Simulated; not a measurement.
# Cs2Y2Cd2Se6, a composed functional: a self-consistent calculation at fixed positions

Program: an electronic-structure code (development build), plane waves with its own PAW datasets. The cell is strained, with displaced atoms. It was generated, and needn't be a real material.

## Input

Lengths are in Å, energies in eV and positions fractional. Keys for the starting density, mixing and convergence are left out.

```yaml
crystal:
  lattice:
    - [4.209833, -0.004945, -0.050506]
    - [2.114144, -8.059754, 0.021228]
    - [0.131834, 0.065018, -10.689166]
  atoms:
    - { symbol: Cs, position: [0.793549, 0.517709, 0.752834] }
    - { symbol: Cs, position: [0.251571, 0.460301, 0.257712] }
    - { symbol: "Y", position: [0.995959, 0.986883, 0.987529] }
    - { symbol: "Y", position: [0.001723, 0.996136, 0.507598] }
    - { symbol: Cd, position: [0.472874, 0.094097, 0.753244] }
    - { symbol: Cd, position: [0.571461, 0.912175, 0.25732] }
    - { symbol: Se, position: [0.377278, 0.23337, 0.969132] }
    - { symbol: Se, position: [0.625326, 0.761432, 0.465934] }
    - { symbol: Se, position: [0.584151, 0.764491, 0.036858] }
    - { symbol: Se, position: [0.348253, 0.254221, 0.552584] }
    - { symbol: Se, position: [0.078739, 0.875555, 0.779722] }
    - { symbol: Se, position: [0.918314, 0.113113, 0.246544] }
kpoints:
  mp_grid: { grid: [5, 3, 2], shift: [0.0, 0.5, 0.5] }
magnetization:
  spin_polarized: false
scf:
  occupations: { method: fermi_dirac }
  lower_state_search: "off"
hamiltonian:
  pseudopotentials: { kind: paw }
  xc:
    exchange: { pbe: { weight: 1.0, kappa: 1.028, mu: 0.2113 } }
    correlation: pbesol
basis:
  ecutwfc: 420
```

## Result

- Free energy: -68439.9204 eV per cell, -5703.3267 eV per atom (its zero depends on the PAW datasets)
- Energy extrapolated to zero smearing: -68439.9204 eV per cell
- Valence electrons: 176
- k-points at the start of the run: 15
- Spin: not polarised

Electrons near each atom are the smooth valence density's integral over a sphere (radii in Å: Cs 1.40, Y 1.40, Cd 1.40, Se 1.40). The spheres may overlap, only waves up to 11 Å⁻¹ are summed, and the values aren't ionic charges.

| Atom | Electrons |
|---|---|
| Cs 1 | 6.70 |
| Cs 2 | 6.69 |
| Y 3 | 9.03 |
| Y 4 | 8.75 |
| Cd 5 | 18.87 |
| Cd 6 | 18.87 |
| Se 7 | 15.11 |
| Se 8 | 15.11 |
| Se 9 | 15.11 |
| Se 10 | 15.08 |
| Se 11 | 15.26 |
| Se 12 | 15.15 |

Long-wave Fourier components of the smooth valence density, as its integral over the cell times exp(-iG·r), in electrons:

| h k l | d, Å | Re | Im |
|---|---|---|---|
| 0 0 1 | 10.686 | 3.03 | 2.19 |
| 0 1 0 | 8.057 | 61.7 | 0.14 |
| 0 1 -1 | 6.470 | -7.28 | 1.88 |
| 0 1 1 | 6.397 | 15.5 | 0.45 |
| 0 0 2 | 5.343 | -7.71 | 4.38 |
| 0 1 -2 | 4.478 | -11.6 | -2.06 |
| 0 1 2 | 4.429 | -25.4 | 8.45 |
| 1 1 0 | 4.075 | -31.7 | 4.08 |
| 1 0 0 | 4.070 | -29.1 | 0.48 |
| 0 2 0 | 4.028 | -13.3 | 4.49 |
| 1 0 1 | 3.837 | 19.8 | -1.25 |
| 1 1 1 | 3.834 | -8.37 | -0.49 |
| 0 2 -1 | 3.784 | -7.59 | 1.64 |
| 1 1 -1 | 3.782 | 18.7 | 0.43 |

This state isn't known to be the ground state.
